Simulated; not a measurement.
# In8Cr4, r2SCAN: a self-consistent calculation at fixed positions

Program: an electronic-structure code (development build), plane waves with its own PAW datasets. The cell is a known structure type with other elements put in, then strained and with its atoms displaced. It was generated, and needn't be a real material.

## Input

Lengths are in Å, energies in eV and positions fractional. Keys for the starting density, mixing and convergence are left out.

```yaml
crystal:
  lattice:
    - [-4.757192, -0.050243, 2.523944]
    - [0.169052, 0.057517, 5.348802]
    - [0.234479, 8.917647, 2.771565]
  atoms:
    - { symbol: In, position: [0.765042, 0.536979, 0.426128] }
    - { symbol: In, position: [0.767927, 0.703729, 0.092066] }
    - { symbol: In, position: [0.240957, 0.426843, 0.594287] }
    - { symbol: In, position: [0.260263, 0.306031, 0.909002] }
    - { symbol: In, position: [0.047579, 0.001394, 0.257477] }
    - { symbol: In, position: [0.44283, 0.276466, 0.229025] }
    - { symbol: In, position: [0.945042, 0.031508, 0.763196] }
    - { symbol: In, position: [0.538512, 0.746459, 0.769597] }
    - { symbol: Cr, position: [0.723127, 0.311054, 0.992049] }
    - { symbol: Cr, position: [0.779047, 0.995783, 0.503814] }
    - { symbol: Cr, position: [0.198941, 0.793093, 0.020697] }
    - { symbol: Cr, position: [0.235681, 0.007043, 0.492365] }
kpoints:
  mp_grid: { grid: [4, 4, 2], shift: [0.0, 0.0, 0.0] }
magnetization:
  spin_polarized: false
scf:
  occupations: { method: fermi_dirac }
  lower_state_search: "off"
hamiltonian:
  pseudopotentials: { kind: paw }
  xc: r2scan
basis:
  ecutwfc: 500
```

## Result

- Free energy: -58418.9137 eV per cell, -4868.2428 eV per atom (its zero depends on the PAW datasets)
- Energy extrapolated to zero smearing: -58418.7583 eV per cell
- Valence electrons: 160
- k-points at the start of the run: 20
- Spin: not polarised

Electrons near each atom are the smooth valence density's integral over a sphere (radii in Å: In 1.40, Cr 1.40). The spheres may overlap, only waves up to 11 Å⁻¹ are summed, and the values aren't ionic charges.

| Atom | Electrons |
|---|---|
| In 1 | 11.57 |
| In 2 | 11.62 |
| In 3 | 11.57 |
| In 4 | 11.59 |
| In 5 | 11.72 |
| In 6 | 11.64 |
| In 7 | 11.64 |
| In 8 | 11.66 |
| Cr 9 | 13.50 |
| Cr 10 | 13.39 |
| Cr 11 | 13.46 |
| Cr 12 | 13.42 |

Long-wave Fourier components of the smooth valence density, as its integral over the cell times exp(-iG·r), in electrons:

| h k l | d, Å | Re | Im |
|---|---|---|---|
| 0 0 1 | 8.884 | 2.84 | -0.14 |
| 1 0 0 | 4.833 | 6.94 | -0.49 |
| 0 1 1 | 4.676 | -15.8 | 1.43 |
| 0 1 0 | 4.596 | 15.0 | -3.67 |
| 0 0 2 | 4.442 | 24.7 | -0.15 |
| 1 1 1 | 4.415 | 13.4 | 0.01 |
| 1 1 0 | 4.411 | 13.5 | -1.98 |
| 1 0 -1 | 4.304 | -9.98 | 2.36 |
| 1 0 1 | 4.189 | 1.20 | -1.88 |
| 0 1 2 | 3.794 | 3.29 | 3.28 |
| 0 1 -1 | 3.669 | -10.9 | 2.50 |
| 1 1 2 | 3.615 | 14.3 | 1.14 |
| 1 1 -1 | 3.608 | 8.81 | 3.03 |
| 1 0 -2 | 3.324 | 7.34 | 2.88 |

This state isn't known to be the ground state.
